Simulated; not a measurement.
# Sn2Lu2Ag2, a composed functional: a self-consistent calculation at fixed positions

Program: an electronic-structure code (development build), plane waves with its own PAW datasets. The cell is disordered. It was generated, and needn't be a real material.

## Input

Lengths are in Å, energies in eV and positions fractional. Keys for the starting density, mixing and convergence are left out.

```yaml
crystal:
  lattice:
    - [4.878736, 0.583009, -0.699217]
    - [-0.369022, 4.915806, 0.416095]
    - [-0.729374, 0.00659, 6.266303]
  atoms:
    - { symbol: Sn, position: [0.461872, 0.232787, 0.279193] }
    - { symbol: Sn, position: [0.903807, 0.256663, 0.100014] }
    - { symbol: Lu, position: [0.57582, 0.553186, 0.672174] }
    - { symbol: Lu, position: [0.103996, 0.065176, 0.582491] }
    - { symbol: Ag, position: [0.108406, 0.75803, 0.022153] }
    - { symbol: Ag, position: [0.676342, 0.732519, 0.22621] }
kpoints:
  mp_grid: { grid: [4, 4, 3], shift: [0.0, 0.0, 0.0] }
magnetization:
  spin_polarized: false
scf:
  occupations: { method: fermi_dirac, width: 0.0195 }
  lower_state_search: "off"
hamiltonian:
  pseudopotentials: { kind: paw }
  xc:
    exchange: { pbe: { weight: 1.0, kappa: 1.007, mu: 0.1289 } }
    correlation: { pbe: { weight: 1.0, beta: 0.0589 } }
basis:
  ecutwfc: 420
```

## Result

- Free energy: -56166.6744 eV per cell, -9361.1124 eV per atom (its zero depends on the PAW datasets)
- Energy extrapolated to zero smearing: -56166.6713 eV per cell
- Valence electrons: 116
- k-points at the start of the run: 26
- Spin: not polarised

Electrons near each atom are the smooth valence density's integral over a sphere (radii in Å: Sn 1.40, Lu 1.40, Ag 1.40). The spheres may overlap, only waves up to 11 Å⁻¹ are summed, and the values aren't ionic charges.

| Atom | Electrons |
|---|---|
| Sn 1 | 12.47 |
| Sn 2 | 12.50 |
| Lu 3 | 22.79 |
| Lu 4 | 22.80 |
| Ag 5 | 18.12 |
| Ag 6 | 18.18 |

Long-wave Fourier components of the smooth valence density, as the integral over the cell of the density times exp(-iG·r), in electrons:

| h k l | d, Å | Re | Im |
|---|---|---|---|
| 0 0 1 | 6.069 | -2.94 | -7.28 |
| 0 1 0 | 4.918 | -0.82 | 8.49 |
| 1 0 0 | 4.793 | 1.70 | 4.77 |
| 1 0 -1 | 4.345 | 2.94 | 1.92 |
| 0 1 1 | 4.033 | -7.80 | 7.70 |
| 0 1 -1 | 3.639 | -6.07 | 20.4 |
| 1 1 0 | 3.535 | 21.3 | -26.0 |
| 1 0 1 | 3.364 | 22.0 | 5.20 |
| 1 -1 0 | 3.338 | 36.0 | -15.0 |
| 1 -1 -1 | 3.294 | -37.1 | -12.7 |
| 1 1 -1 | 3.220 | -18.8 | -4.27 |
| 0 0 2 | 3.034 | -5.78 | -41.0 |
| 1 0 -2 | 2.927 | 35.2 | -15.4 |
| 1 1 1 | 2.913 | 14.0 | 43.3 |

This state isn't known to be the ground state.
